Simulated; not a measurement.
# CaMnC2O6, r2SCAN: a self-consistent calculation at fixed positions

Program: an electronic-structure code (development build), plane waves with its own PAW datasets. The cell is a known structure type with other elements put in, at an estimated volume. It was generated, and needn't be a real material.

## Input

Lengths are in Å, energies in eV and positions fractional. Keys for the starting density, mixing and convergence are left out.

```yaml
crystal:
  lattice:
    - [2.41967272, 4.19099365, 0.0]
    - [-2.41967272, 4.19099365, 0.0]
    - [0.0, -2.79399644, 5.4001671]
  atoms:
    - { symbol: Ca, position: [0.0, 0.0, 0.0] }
    - { symbol: Mn, position: [0.5, 0.5, 0.5] }
    - { symbol: C, position: [0.2435, 0.2435, 0.7305] }
    - { symbol: C, position: [0.7565, 0.7565, 0.2695] }
    - { symbol: O, position: [0.4814, 0.9719, 0.732] }
    - { symbol: O, position: [0.2787, 0.4814, 0.732] }
    - { symbol: O, position: [0.9719, 0.2787, 0.732] }
    - { symbol: O, position: [0.5186, 0.0281, 0.268] }
    - { symbol: O, position: [0.7213, 0.5186, 0.268] }
    - { symbol: O, position: [0.0281, 0.7213, 0.268] }
kpoints:
  mp_grid: { grid: [5, 5, 4], shift: [0.5, 0.5, 0.0] }
magnetization:
  spin_polarized: false
scf:
  occupations: { method: gaussian, width: 0.1158 }
  lower_state_search: "off"
hamiltonian:
  pseudopotentials: { kind: paw }
  xc: r2scan
basis:
  ecutwfc: 500
```

## Result

- Free energy: -9641.8516 eV per cell, -964.1852 eV per atom (its zero depends on the PAW datasets)
- Energy extrapolated to zero smearing: -9641.7975 eV per cell
- Valence electrons: 69
- k-points at the start of the run: 51
- Spin: not polarised

Electrons near each atom are the smooth valence density's integral over a sphere (radii in Å: Ca 1.40, Mn 1.40, C 1.06, O 0.95). The spheres may overlap, only waves up to 11 Å⁻¹ are summed, and the values aren't ionic charges.

| Atom | Electrons |
|---|---|
| Ca 1 | 8.41 |
| Mn 2 | 14.35 |
| C 3 | 6.53 |
| C 4 | 6.53 |
| O 5 | 6.08 |
| O 6 | 6.08 |
| O 7 | 6.08 |
| O 8 | 6.08 |
| O 9 | 6.08 |
| O 10 | 6.08 |

Long-wave Fourier components of the smooth valence density, as its integral over the cell times exp(-iG·r), in electrons:

| h k l | d, Å | Re | Im |
|---|---|---|---|
| 0 0 1 | 5.400 | -9.72 | 0.00 |
| 0 1 0 | 4.057 | -6.79 | 0.00 |
| 1 0 0 | 4.057 | -6.79 | 0.00 |
| 1 1 -1 | 4.057 | -6.79 | 0.00 |
| 0 1 -1 | 3.722 | 4.25 | 0.00 |
| 1 0 -1 | 3.722 | 4.25 | 0.00 |
| 1 1 0 | 3.722 | 4.25 | 0.00 |
| 0 1 1 | 2.912 | 27.7 | 0.00 |
| 1 0 1 | 2.912 | 27.7 | 0.00 |
| 1 1 -2 | 2.912 | 27.7 | 0.00 |
| 0 0 2 | 2.700 | -13.2 | 0.00 |
| 0 1 -2 | 2.563 | -0.75 | 0.00 |
| 1 0 -2 | 2.563 | -0.75 | 0.00 |
| 1 1 1 | 2.563 | -0.75 | 0.00 |

This state isn't known to be the ground state.
